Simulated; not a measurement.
# Ti4Ga12, r2SCAN: a self-consistent calculation at fixed positions

Program: an electronic-structure code (development build), plane waves with its own PAW datasets. The cell is a slab in vacuum. It was generated, and needn't be a real material.

## Input

Lengths are in Å, energies in eV and positions fractional. Keys for the starting density, mixing and convergence are left out.

```yaml
crystal:
  lattice:
    - [3.68527, 0.0, 0.0]
    - [1.802826, -4.833967, 0.0]
    - [0.0, 0.0, 29.52166695]
  atoms:
    - { symbol: Ti, position: [0.783568, 0.252114, 0.38095634] }
    - { symbol: Ti, position: [0.591498, 0.527549, 0.5] }
    - { symbol: Ti, position: [0.264386, 0.795886, 0.60388278] }
    - { symbol: Ti, position: [0.125825, 0.065064, 0.71207588] }
    - { symbol: Ga, position: [0.436241, 0.116546, 0.32435282] }
    - { symbol: Ga, position: [0.150057, 0.381287, 0.43345563] }
    - { symbol: Ga, position: [0.97633, 0.615746, 0.55562286] }
    - { symbol: Ga, position: [0.701099, 0.939312, 0.66224489] }
    - { symbol: Ga, position: [0.768654, 0.513356, 0.28792412] }
    - { symbol: Ga, position: [0.549194, 0.73327, 0.40818833] }
    - { symbol: Ga, position: [0.241773, 0.060957, 0.51645407] }
    - { symbol: Ga, position: [0.050375, 0.341855, 0.63627567] }
    - { symbol: Ga, position: [0.096247, 0.622244, 0.34833539] }
    - { symbol: Ga, position: [0.907799, 0.888224, 0.45978467] }
    - { symbol: Ga, position: [0.6669, 0.158788, 0.56367252] }
    - { symbol: Ga, position: [0.432317, 0.468003, 0.68583806] }
kpoints:
  mp_grid: { grid: [5, 4, 1], shift: [0.5, 0.5, 0.0] }
magnetization:
  spin_polarized: false
scf:
  occupations: { method: gaussian, width: 0.2098 }
  lower_state_search: "off"
hamiltonian:
  pseudopotentials: { kind: paw }
  xc: r2scan
efield:
  axis: 3
  dipole_correction: true
  amplitude: 0.006
basis:
  ecutwfc: 500
```

## Result

- Free energy: -55497.0826 eV per cell, -3468.5677 eV per atom (its zero depends on the PAW datasets)
- Energy extrapolated to zero smearing: -55496.9976 eV per cell
- Valence electrons: 204
- k-points at the start of the run: 10
- Spin: not polarised

Electrons near each atom are the smooth valence density's integral over a sphere (radii in Å: Ti 1.40, Ga 1.40). The spheres may overlap, only waves up to 11 Å⁻¹ are summed, and the values aren't ionic charges.

| Atom | Electrons |
|---|---|
| Ti 1 | 11.22 |
| Ti 2 | 11.10 |
| Ti 3 | 11.16 |
| Ti 4 | 10.82 |
| Ga 5 | 12.08 |
| Ga 6 | 12.47 |
| Ga 7 | 12.66 |
| Ga 8 | 12.45 |
| Ga 9 | 11.85 |
| Ga 10 | 12.48 |
| Ga 11 | 12.45 |
| Ga 12 | 12.36 |
| Ga 13 | 12.31 |
| Ga 14 | 12.38 |
| Ga 15 | 12.39 |
| Ga 16 | 12.25 |

Long-wave Fourier components of the smooth valence density, as its integral over the cell times exp(-iG·r), in electrons:

| h k l | d, Å | Re | Im |
|---|---|---|---|
| 0 0 1 | 29.522 | -142 | 4.00 |
| 0 0 2 | 14.761 | 21.8 | -2.82 |
| 0 0 3 | 9.841 | 40.9 | -1.95 |
| 0 0 4 | 7.380 | -18.5 | 3.78 |
| 0 0 5 | 5.904 | -20.7 | 0.94 |
| 0 0 6 | 4.920 | 18.0 | -8.63 |
| 0 1 0 | 4.834 | -8.47 | -4.03 |
| 0 1 1 | 4.770 | 7.71 | 15.4 |
| 0 1 -1 | 4.770 | 0.10 | -17.6 |
| 0 1 2 | 4.594 | 1.41 | -2.80 |
| 0 1 -2 | 4.594 | 6.90 | 21.5 |
| 0 1 3 | 4.339 | -7.01 | -11.1 |
| 0 1 -3 | 4.339 | -6.91 | -6.64 |
| 0 0 7 | 4.217 | 11.6 | 12.6 |

This state isn't known to be the ground state.
